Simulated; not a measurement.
# In2Cl2Te2, Hartree-Fock: a self-consistent calculation at fixed positions

Program: an electronic-structure code (development build), plane waves with its own PAW datasets. The cell is a known structure type with other elements put in, at an estimated volume. It was generated, and needn't be a real material.

## Input

Lengths are in Å, energies in eV and positions fractional. Keys for the starting density, mixing and convergence are left out.

```yaml
crystal:
  lattice:
    - [4.345832, 0.0, 0.0]
    - [0.0, 4.345832, 0.0]
    - [0.0, 0.0, 7.660989]
  atoms:
    - { symbol: In, position: [0.0, 0.5, 0.205] }
    - { symbol: In, position: [0.5, 0.0, 0.795] }
    - { symbol: Cl, position: [0.0, 0.5, 0.65] }
    - { symbol: Cl, position: [0.5, 0.0, 0.35] }
    - { symbol: Te, position: [0.5, 0.5, 0.0] }
    - { symbol: Te, position: [0.0, 0.0, 0.0] }
kpoints:
  mp_grid: { grid: [3, 3, 1], shift: [0, 0, 0] }
magnetization:
  spin_polarized: false
scf:
  occupations: { method: gaussian, width: 0.0123 }
hamiltonian:
  pseudopotentials: { kind: paw }
  xc: hf
basis:
  ecutwfc: 420
```

## Result

The hybrid ran on the mesh above. Its free energy and density were then corrected to a 4×4×3 mesh, by adding the change that a PBE run showed between the two meshes.

- Free energy: -27038.7269 eV per cell, -4506.4545 eV per atom (its zero depends on the PAW datasets)
- Valence electrons: 72
- k-points at the start of the run: 3
- Spin: not polarised

Electrons near each atom are the smooth valence density's integral over a sphere (radii in Å: In 1.40, Cl 1.28, Te 1.40). The spheres may overlap, only waves up to 11 Å⁻¹ are summed, and the values aren't ionic charges.

| Atom | Electrons |
|---|---|
| In 1 | 11.45 |
| In 2 | 11.45 |
| Cl 3 | 6.25 |
| Cl 4 | 6.25 |
| Te 5 | 14.48 |
| Te 6 | 14.48 |

Long-wave Fourier components of the smooth valence density, as its integral over the cell times exp(-iG·r), in electrons:

| h k l | d, Å | Re | Im |
|---|---|---|---|
| 0 0 1 | 7.661 | 27.9 | 0.00 |
| 0 0 2 | 3.830 | 4.71 | 0.00 |
| 0 1 1 | 3.780 | 0.00 | 9.41 |
| 0 1 -1 | 3.780 | 0.00 | -9.41 |
| 1 0 1 | 3.780 | 0.00 | -9.41 |
| 1 0 -1 | 3.780 | 0.00 | 9.41 |
| 1 1 0 | 3.073 | -3.30 | 0.00 |
| 1 -1 0 | 3.073 | -3.30 | 0.00 |
| 0 1 2 | 2.874 | 0.00 | 14.4 |
| 0 1 -2 | 2.874 | 0.00 | -14.4 |
| 1 0 2 | 2.874 | 0.00 | -14.4 |
| 1 0 -2 | 2.874 | 0.00 | 14.4 |
| 1 1 1 | 2.852 | 17.7 | 0.00 |
| 1 1 -1 | 2.852 | 17.7 | 0.00 |

This state isn't known to be the ground state.
